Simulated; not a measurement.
# Te4Se2La2, PBE: a self-consistent calculation at fixed positions

Program: an electronic-structure code (development build), plane waves with its own PAW datasets. The cell is disordered. It was generated, and needn't be a real material.

## Input

Lengths are in Å, energies in eV and positions fractional. Keys for the starting density, mixing and convergence are left out.

```yaml
crystal:
  lattice:
    - [6.369943, -0.653913, 0.547355]
    - [0.716584, 5.46946, 0.39625]
    - [0.274253, -0.321525, 6.967229]
  atoms:
    - { symbol: Te, position: [0.09243, 0.56717, 0.733413] }
    - { symbol: Te, position: [0.29349, 0.999494, 0.292891] }
    - { symbol: Te, position: [0.300369, 0.451655, 0.056125] }
    - { symbol: Te, position: [0.811261, 0.984827, 0.252507] }
    - { symbol: Se, position: [0.028604, 0.563877, 0.360741] }
    - { symbol: Se, position: [0.700755, 0.44057, 0.871838] }
    - { symbol: La, position: [0.542257, 0.476594, 0.441422] }
    - { symbol: La, position: [0.447778, 0.962009, 0.810523] }
kpoints:
  mp_grid: { grid: [3, 3, 3], shift: [0.0, 0.0, 0.5] }
magnetization:
  spin_polarized: false
scf:
  occupations: { method: fermi_dirac }
  lower_state_search: "off"
hamiltonian:
  pseudopotentials: { kind: paw }
  xc: pbe
basis:
  ecutwfc: 420
```

## Result

- Free energy: -51361.8965 eV per cell, -6420.2371 eV per atom (its zero depends on the PAW datasets)
- Energy extrapolated to zero smearing: -51361.8323 eV per cell
- Valence electrons: 118
- k-points at the start of the run: 14
- Spin: not polarised

Electrons near each atom are the smooth valence density's integral over a sphere (radii in Å: Te 1.40, Se 1.40, La 1.40). The spheres may overlap, only waves up to 11 Å⁻¹ are summed, and the values aren't ionic charges.

| Atom | Electrons |
|---|---|
| Te 1 | 14.17 |
| Te 2 | 14.11 |
| Te 3 | 14.25 |
| Te 4 | 14.04 |
| Se 5 | 15.09 |
| Se 6 | 15.02 |
| La 7 | 8.20 |
| La 8 | 8.17 |

Long-wave Fourier components of the smooth valence density, as the integral over the cell of the density times exp(-iG·r), in electrons:

| h k l | d, Å | Re | Im |
|---|---|---|---|
| 0 0 1 | 6.920 | 3.68 | -14.5 |
| 1 0 0 | 6.370 | 2.54 | -10.6 |
| 0 1 0 | 5.525 | -24.5 | 3.83 |
| 1 0 1 | 5.017 | -17.2 | -6.14 |
| 1 0 -1 | 4.414 | -5.76 | 6.86 |
| 0 1 1 | 4.375 | -4.92 | -31.4 |
| 0 1 -1 | 4.262 | -6.25 | 13.2 |
| 1 1 0 | 4.238 | -7.57 | 14.8 |
| 1 -1 0 | 4.113 | -16.3 | -8.01 |
| 1 1 1 | 3.797 | 16.1 | 1.81 |
| 1 -1 1 | 3.637 | 15.7 | -7.27 |
| 0 0 2 | 3.460 | -24.2 | 27.0 |
| 1 1 -1 | 3.455 | -2.15 | -1.07 |
| 1 -1 -1 | 3.442 | 1.24 | 17.7 |

This state isn't known to be the ground state.
